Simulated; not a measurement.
# O9Mg2Na2Sr3, revPBE: a self-consistent calculation at fixed positions

Program: an electronic-structure code (development build), plane waves with its own PAW datasets. The cell is a known structure type with other elements put in, at an estimated volume. It was generated, and needn't be a real material.

## Input

Lengths are in Å, energies in eV and positions fractional. Keys for the starting density, mixing and convergence are left out.

```yaml
crystal:
  lattice:
    - [2.905509, 5.032489, 0.0]
    - [-2.905509, 5.032489, 0.0]
    - [-2.905509, 1.677493, 7.998067]
  atoms:
    - { symbol: O, position: [0.1574, 0.0548, 0.312] }
    - { symbol: O, position: [0.7878, 0.8454, 0.312] }
    - { symbol: O, position: [0.3668, 0.4758, 0.312] }
    - { symbol: O, position: [0.2122, 0.9452, 0.688] }
    - { symbol: O, position: [0.6332, 0.1546, 0.688] }
    - { symbol: O, position: [0.8426, 0.5242, 0.688] }
    - { symbol: O, position: [0.2617, 0.7383, 0.0] }
    - { symbol: O, position: [0.0, 0.2617, 0.0] }
    - { symbol: O, position: [0.7383, 0.0, 0.0] }
    - { symbol: Mg, position: [0.06481, 0.87038, 0.19443] }
    - { symbol: Mg, position: [0.93519, 0.12962, 0.80557] }
    - { symbol: Na, position: [0.202, 0.596, 0.606] }
    - { symbol: Na, position: [0.798, 0.404, 0.394] }
    - { symbol: Sr, position: [0.36845, 0.2631, 0.10535] }
    - { symbol: Sr, position: [0.63155, 0.7369, 0.89465] }
    - { symbol: Sr, position: [0.5, 0.0, 0.5] }
kpoints:
  mp_grid: { grid: [4, 4, 3], shift: [0.0, 0.0, 0.0] }
magnetization:
  spin_polarized: false
scf:
  occupations: { method: fermi_dirac }
  lower_state_search: "off"
hamiltonian:
  pseudopotentials: { kind: paw }
  xc: revpbe
basis:
  ecutwfc: 420
```

## Result

- Free energy: -22595.6920 eV per cell, -1412.2307 eV per atom (its zero depends on the PAW datasets)
- Energy extrapolated to zero smearing: -22595.4202 eV per cell
- Valence electrons: 122
- k-points at the start of the run: 17
- Spin: not polarised

Electrons near each atom are the smooth valence density's integral over a sphere (radii in Å: O 0.95, Mg 1.40, Na 1.40, Sr 1.40). The spheres may overlap, only waves up to 11 Å⁻¹ are summed, and the values aren't ionic charges.

| Atom | Electrons |
|---|---|
| O 1 | 5.55 |
| O 2 | 5.55 |
| O 3 | 5.55 |
| O 4 | 5.55 |
| O 5 | 5.55 |
| O 6 | 5.55 |
| O 7 | 5.54 |
| O 8 | 5.54 |
| O 9 | 5.54 |
| Mg 10 | 9.95 |
| Mg 11 | 9.95 |
| Na 12 | 8.29 |
| Na 13 | 8.29 |
| Sr 14 | 8.29 |
| Sr 15 | 8.29 |
| Sr 16 | 8.30 |

Long-wave Fourier components of the smooth valence density, as its integral over the cell times exp(-iG·r), in electrons:

| h k l | d, Å | Re | Im |
|---|---|---|---|
| 0 0 1 | 7.998 | 2.26 | 0.00 |
| 0 1 1 | 4.925 | 9.22 | 0.00 |
| 1 0 0 | 4.925 | 9.22 | 0.00 |
| 1 1 0 | 4.925 | 9.22 | 0.00 |
| 0 1 0 | 4.641 | 14.9 | 0.00 |
| 1 0 -1 | 4.641 | 14.9 | 0.00 |
| 1 1 1 | 4.641 | 14.9 | 0.00 |
| 0 0 2 | 3.999 | -6.27 | 0.00 |
| 0 1 2 | 3.855 | -3.56 | 0.00 |
| 1 0 1 | 3.855 | -3.56 | 0.00 |
| 1 1 -1 | 3.855 | -3.56 | 0.00 |
| 0 1 -1 | 3.473 | 7.06 | 0.00 |
| 1 0 -2 | 3.473 | 7.06 | 0.00 |
| 1 1 2 | 3.473 | 7.06 | 0.00 |

This state isn't known to be the ground state.
